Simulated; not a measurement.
# PaNa3F8, PBE: a self-consistent calculation at fixed positions

Program: an electronic-structure code (development build), plane waves with its own PAW datasets. The cell is disordered. It was generated, and needn't be a real material.

## Input

Lengths are in Å, energies in eV and positions fractional. Keys for the starting density, mixing and convergence are left out.

```yaml
crystal:
  lattice:
    - [5.507265, 0.22138, -0.455995]
    - [-0.644816, 5.767807, -0.451164]
    - [-0.440931, -0.143432, 5.528885]
  atoms:
    - { symbol: Pa, position: [0.187439, 0.924535, 0.21351] }
    - { symbol: Na, position: [0.685281, 0.63611, 0.311073] }
    - { symbol: Na, position: [0.761504, 0.425186, 0.79754] }
    - { symbol: Na, position: [0.59555, 0.917938, 0.82484] }
    - { symbol: F, position: [0.927841, 0.304977, 0.379933] }
    - { symbol: F, position: [0.136951, 0.352874, 0.647067] }
    - { symbol: F, position: [0.126895, 0.293203, 0.995231] }
    - { symbol: F, position: [0.166977, 0.61579, 0.537201] }
    - { symbol: F, position: [0.234487, 0.376116, 0.364424] }
    - { symbol: F, position: [0.31798, 0.52861, 0.012541] }
    - { symbol: F, position: [0.382517, 0.207249, 0.605955] }
    - { symbol: F, position: [0.184106, 0.087021, 0.775991] }
kpoints:
  mp_grid: { grid: [4, 3, 4], shift: [0.0, 0.0, 0.5] }
magnetization:
  spin_polarized: false
scf:
  occupations: { method: fermi_dirac }
  lower_state_search: "off"
hamiltonian:
  pseudopotentials: { kind: paw }
  xc: pbe
basis:
  ecutwfc: 420
```

## Result

- Free energy: -24552.1643 eV per cell, -2046.0137 eV per atom (its zero depends on the PAW datasets)
- Energy extrapolated to zero smearing: -24551.9510 eV per cell
- Valence electrons: 96
- k-points at the start of the run: 24
- Spin: not polarised

Electrons near each atom are the smooth valence density's integral over a sphere (radii in Å: Pa 1.40, Na 1.40, F 0.96). The spheres may overlap, only waves up to 11 Å⁻¹ are summed, and the values aren't ionic charges.

| Atom | Electrons |
|---|---|
| Pa 1 | 9.46 |
| Na 2 | 8.30 |
| Na 3 | 8.25 |
| Na 4 | 8.27 |
| F 5 | 6.69 |
| F 6 | 6.73 |
| F 7 | 6.69 |
| F 8 | 6.68 |
| F 9 | 6.72 |
| F 10 | 6.66 |
| F 11 | 6.74 |
| F 12 | 6.70 |

Long-wave Fourier components of the smooth valence density, as its integral over the cell times exp(-iG·r), in electrons:

| h k l | d, Å | Re | Im |
|---|---|---|---|
| 0 1 0 | 5.776 | -13.7 | -16.0 |
| 0 0 1 | 5.444 | -5.32 | 5.83 |
| 1 0 0 | 5.439 | 7.99 | -23.8 |
| 1 0 -1 | 4.222 | -4.08 | 7.67 |
| 0 1 -1 | 4.190 | -3.91 | -0.21 |
| 1 -1 0 | 4.130 | 6.52 | 10.2 |
| 1 1 0 | 3.809 | -18.6 | -14.0 |
| 0 1 1 | 3.767 | 17.4 | 10.1 |
| 1 0 1 | 3.558 | -4.79 | -2.28 |
| 1 1 -1 | 3.441 | 8.25 | 5.38 |
| 1 -1 -1 | 3.377 | 2.70 | 9.83 |
| 1 -1 1 | 3.210 | 4.42 | -2.03 |
| 0 2 0 | 2.888 | 2.20 | 9.95 |
| 1 1 1 | 2.876 | 4.48 | -13.7 |

This state isn't known to be the ground state.
